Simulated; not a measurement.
# Si10Se10Zr10, r2SCAN: a self-consistent calculation at fixed positions

Program: an electronic-structure code (development build), plane waves with its own PAW datasets. The cell is a slab in vacuum. It was generated, and needn't be a real material.

## Input

Lengths are in Å, energies in eV and positions fractional. Keys for the starting density, mixing and convergence are left out.

```yaml
crystal:
  lattice:
    - [8.836448, 0.0, 0.0]
    - [0.017011, -3.53829, 0.0]
    - [0.0, 0.0, 32.37123804]
  atoms:
    - { symbol: Si, position: [0.882508, 0.995889, 0.32564338] }
    - { symbol: Si, position: [0.721001, 0.013869, 0.42440656] }
    - { symbol: Si, position: [0.57987, 0.01887, 0.52392526] }
    - { symbol: Si, position: [0.418536, 0.034903, 0.62342133] }
    - { symbol: Si, position: [0.259928, 0.036321, 0.72586726] }
    - { symbol: Si, position: [0.961676, 0.515284, 0.2728332] }
    - { symbol: Si, position: [0.807683, 0.488617, 0.37545931] }
    - { symbol: Si, position: [0.652722, 0.517112, 0.47604428] }
    - { symbol: Si, position: [0.499076, 0.526938, 0.57540195] }
    - { symbol: Si, position: [0.33979, 0.52918, 0.67496592] }
    - { symbol: Se, position: [0.485925, 0.005361, 0.33748807] }
    - { symbol: Se, position: [0.332485, 0.011311, 0.43676915] }
    - { symbol: Se, position: [0.177922, 0.01873, 0.53650632] }
    - { symbol: Se, position: [0.021262, 0.022018, 0.63650898] }
    - { symbol: Se, position: [0.869958, 0.025618, 0.73742123] }
    - { symbol: Se, position: [0.357366, 0.497133, 0.26257877] }
    - { symbol: Se, position: [0.20448, 0.496128, 0.3622794] }
    - { symbol: Se, position: [0.048867, 0.515563, 0.46129761] }
    - { symbol: Se, position: [0.891412, 0.513848, 0.56394895] }
    - { symbol: Se, position: [0.741871, 0.53623, 0.66207585] }
    - { symbol: Zr, position: [0.17384, 0.997634, 0.29807454] }
    - { symbol: Zr, position: [0.023978, 0.016296, 0.40051437] }
    - { symbol: Zr, position: [0.865462, 0.008382, 0.49891894] }
    - { symbol: Zr, position: [0.711954, 0.01646, 0.60071727] }
    - { symbol: Zr, position: [0.559132, 0.034944, 0.69941082] }
    - { symbol: Zr, position: [0.66915, 0.509536, 0.2987909] }
    - { symbol: Zr, position: [0.515121, 0.499991, 0.39821124] }
    - { symbol: Zr, position: [0.352295, 0.51882, 0.4986787] }
    - { symbol: Zr, position: [0.199555, 0.510388, 0.59783183] }
    - { symbol: Zr, position: [0.050297, 0.527245, 0.70071645] }
kpoints:
  mp_grid: { grid: [2, 5, 1], shift: [0.0, 0.0, 0.0] }
magnetization:
  spin_polarized: false
scf:
  occupations: { method: gaussian, width: 0.0954 }
  lower_state_search: "off"
hamiltonian:
  pseudopotentials: { kind: paw }
  xc: r2scan
efield:
  axis: 3
  dipole_correction: true
basis:
  ecutwfc: 500
```

## Result

- Free energy: -103149.9450 eV per cell, -3438.3315 eV per atom (its zero depends on the PAW datasets)
- Energy extrapolated to zero smearing: -103149.9316 eV per cell
- Valence electrons: 320
- k-points at the start of the run: 6
- Spin: not polarised

Electrons near each atom are the smooth valence density's integral over a sphere (radii in Å: Si 1.40, Se 1.40, Zr 1.40). The spheres may overlap, only waves up to 11 Å⁻¹ are summed, and the values aren't ionic charges.

| Atom | Electrons |
|---|---|
| Si 1 | 3.72 |
| Si 2 | 3.78 |
| Si 3 | 3.77 |
| Si 4 | 3.76 |
| Si 5 | 3.37 |
| Si 6 | 3.36 |
| Si 7 | 3.78 |
| Si 8 | 3.81 |
| Si 9 | 3.75 |
| Si 10 | 3.70 |
| Se 11 | 15.34 |
| Se 12 | 15.38 |
| Se 13 | 15.41 |
| Se 14 | 15.35 |
| Se 15 | 15.13 |
| Se 16 | 15.13 |
| Se 17 | 15.34 |
| Se 18 | 15.40 |
| Se 19 | 15.36 |
| Se 20 | 15.35 |
| Zr 21 | 10.10 |
| Zr 22 | 10.24 |
| Zr 23 | 10.22 |
| Zr 24 | 10.28 |
| Zr 25 | 10.04 |
| Zr 26 | 10.05 |
| Zr 27 | 10.27 |
| Zr 28 | 10.21 |
| Zr 29 | 10.22 |
| Zr 30 | 10.13 |

Long-wave Fourier components of the smooth valence density, as the integral over the cell of the density times exp(-iG·r), in electrons:

| h k l | d, Å | Re | Im |
|---|---|---|---|
| 0 0 1 | 32.371 | -202 | -0.69 |
| 0 0 2 | 16.186 | -0.28 | 0.30 |
| 0 0 3 | 10.790 | 64.5 | 0.23 |
| 1 0 0 | 8.836 | 24.1 | -19.8 |
| 1 0 1 | 8.524 | -61.4 | 52.4 |
| 1 0 -1 | 8.524 | 19.6 | -17.4 |
| 0 0 4 | 8.093 | -0.27 | 0.28 |
| 1 0 2 | 7.756 | 46.2 | -39.8 |
| 1 0 -2 | 7.756 | -15.1 | 12.3 |
| 1 0 3 | 6.837 | -10.6 | 9.20 |
| 1 0 -3 | 6.837 | -13.3 | 12.8 |
| 0 0 5 | 6.474 | -33.6 | -1.17 |
| 1 0 4 | 5.968 | -0.25 | -0.24 |
| 1 0 -4 | 5.968 | 11.4 | -11.2 |

This state isn't known to be the ground state.
